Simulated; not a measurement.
# Cs2Br2F8, PBE: a self-consistent calculation at fixed positions

Program: an electronic-structure code (development build), plane waves with its own PAW datasets. The cell is strained, with displaced atoms. It was generated, and needn't be a real material.

## Input

Lengths are in Å, energies in eV and positions fractional. Keys for the starting density, mixing and convergence are left out.

```yaml
crystal:
  lattice:
    - [-0.02039, 6.936847, -0.008215]
    - [5.519274, -0.016541, -0.044201]
    - [2.798628, 3.467569, -6.15395]
  atoms:
    - { symbol: Cs, position: [0.229496, 0.2095, 0.551131] }
    - { symbol: Cs, position: [0.843512, 0.80957, 0.409471] }
    - { symbol: Br, position: [0.504693, 0.017272, 0.981951] }
    - { symbol: Br, position: [0.005748, 0.508548, 0.015831] }
    - { symbol: F, position: [0.345789, 0.840393, 0.34539] }
    - { symbol: F, position: [0.648645, 0.204751, 0.68896] }
    - { symbol: F, position: [0.285679, 0.564531, 0.807683] }
    - { symbol: F, position: [0.90442, 0.590646, 0.786672] }
    - { symbol: F, position: [0.686175, 0.401471, 0.235768] }
    - { symbol: F, position: [0.095683, 0.424946, 0.238107] }
    - { symbol: F, position: [0.761542, 0.999415, 0.03078] }
    - { symbol: F, position: [0.208537, 0.981966, 0.995034] }
kpoints:
  mp_grid: { grid: [3, 4, 3], shift: [0.5, 0.0, 0.0] }
magnetization:
  spin_polarized: false
scf:
  occupations: { method: fermi_dirac }
  lower_state_search: "off"
hamiltonian:
  pseudopotentials: { kind: paw }
  xc: pbe
basis:
  ecutwfc: 420
```

## Result

- Free energy: -23371.4092 eV per cell, -1947.6174 eV per atom (its zero depends on the PAW datasets)
- Energy extrapolated to zero smearing: -23371.4091 eV per cell
- Valence electrons: 88
- k-points at the start of the run: 19
- Spin: not polarised

Electrons near each atom are the smooth valence density's integral over a sphere (radii in Å: Cs 1.40, Br 1.40, F 0.96). The spheres may overlap, only waves up to 11 Å⁻¹ are summed, and the values aren't ionic charges.

| Atom | Electrons |
|---|---|
| Cs 1 | 6.70 |
| Cs 2 | 6.70 |
| Br 3 | 6.29 |
| Br 4 | 6.52 |
| F 5 | 6.60 |
| F 6 | 6.68 |
| F 7 | 6.70 |
| F 8 | 6.61 |
| F 9 | 6.65 |
| F 10 | 6.65 |
| F 11 | 6.61 |
| F 12 | 6.64 |

Long-wave Fourier components of the smooth valence density, as the integral over the cell of the density times exp(-iG·r), in electrons:

| h k l | d, Å | Re | Im |
|---|---|---|---|
| 0 0 1 | 6.127 | 10.6 | -2.53 |
| 1 0 1 | 6.043 | 4.55 | -0.55 |
| 1 0 0 | 6.030 | 5.87 | -1.41 |
| 0 1 1 | 5.062 | 5.19 | -0.23 |
| 0 1 0 | 5.002 | -0.67 | -1.03 |
| 1 -1 0 | 4.331 | -16.8 | -4.33 |
| 1 1 1 | 4.306 | -13.5 | 2.02 |
| 1 -1 -1 | 3.555 | -10.5 | 2.35 |
| 1 1 2 | 3.547 | -4.20 | -2.15 |
| 1 0 2 | 3.524 | 8.74 | -3.93 |
| 1 -1 1 | 3.518 | -5.55 | 1.86 |
| 1 0 -1 | 3.516 | 3.42 | 2.16 |
| 1 1 0 | 3.500 | -7.17 | 4.19 |
| 2 0 1 | 3.468 | -4.27 | -4.31 |

This state isn't known to be the ground state.
